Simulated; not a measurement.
# CoFeGeMn, LDA: a self-consistent calculation at fixed positions

Program: an electronic-structure code (development build), plane waves with its own PAW datasets. The cell is a known structure type with other elements put in, at an estimated volume. It was generated, and needn't be a real material.

## Input

Lengths are in Å, energies in eV and positions fractional. Keys for the starting density, mixing and convergence are left out.

```yaml
crystal:
  lattice:
    - [3.82921276, 0.0, 0.0]
    - [0.0, 3.82921276, 0.0]
    - [0.0, 0.0, 3.82921276]
  atoms:
    - { symbol: Co, position: [0.0, 0.0, 0.0], spin: 1.88, spin_axis: [-0.9433, -0.07919, 0.32235] }
    - { symbol: Fe, position: [0.0, 0.5, 0.5], spin: 2.51, spin_axis: [0.3165, 0.85279, -0.41542] }
    - { symbol: Ge, position: [0.5, 0.0, 0.5] }
    - { symbol: Mn, position: [0.5, 0.5, 0.0], spin: 2.82, spin_axis: [0.6268, -0.7736, 0.09307] }
kpoints:
  mp_grid: { grid: [5, 5, 5], shift: [0.0, 0.0, 0.0] }
magnetization:
  noncollinear: true
  spin_orbit: false
scf:
  occupations: { method: cold, width: 0.0267 }
hamiltonian:
  pseudopotentials: { kind: paw }
  xc: lda
basis:
  ecutwfc: 420
```

## Result

The moments were held by a constraint that the input above leaves out: spin_locking {"lock_directions": true}.

- Free energy: -17538.5016 eV per cell, -4384.6254 eV per atom (its zero depends on the PAW datasets)
- Energy extrapolated to zero smearing: -17538.5014 eV per cell
- Valence electrons: 62
- k-points at the start of the run: 27
- Spin: spinor wavefunctions
- Total spin moment of the cell: about (2.6, -0.5, -0.7) μB

Electrons near each atom are the smooth valence density's integral over a sphere (radii in Å: Co 1.39, Fe 1.40, Ge 1.40, Mn 1.40). The spheres may overlap, only waves up to 11 Å⁻¹ are summed, and the values aren't ionic charges. The spin moments are the program's own, under a smooth weight round each atom that overlaps its neighbours', so an atom can show some of a neighbour's spin and they needn't add up to the total.

| Atom | Electrons | Spin moment (x, y, z), μB |
|---|---|---|
| Co 1 | 16.64 | 0.01, -0.01, 0.00 |
| Fe 2 | 15.62 | 0.70, 1.84, -0.90 |
| Ge 3 | 13.07 | -0.02, 0.00, 0.01 |
| Mn 4 | 14.48 | 1.80, -2.21, 0.26 |

Long-wave Fourier components of the smooth valence density, as the integral over the cell of the density times exp(-iG·r), in electrons:

| h k l | d, Å | Re | Im |
|---|---|---|---|
| 0 0 1 | 3.829 | 2.08 | 0.00 |
| 0 1 0 | 3.829 | 0.27 | 0.00 |
| 1 0 0 | 3.829 | 4.20 | 0.00 |
| 0 1 1 | 2.708 | 3.82 | 0.00 |
| 0 1 -1 | 2.708 | 3.82 | 0.00 |
| 1 0 1 | 2.708 | 0.62 | 0.00 |
| 1 0 -1 | 2.708 | 0.62 | 0.00 |
| 1 1 0 | 2.708 | 1.79 | 0.00 |
| 1 -1 0 | 2.708 | 1.79 | 0.00 |
| 1 1 1 | 2.211 | 35.6 | 0.00 |
| 1 1 -1 | 2.211 | 35.6 | 0.00 |
| 1 -1 1 | 2.211 | 35.6 | 0.00 |
| 1 -1 -1 | 2.211 | 35.6 | 0.00 |
| 0 0 2 | 1.915 | 31.3 | 0.00 |
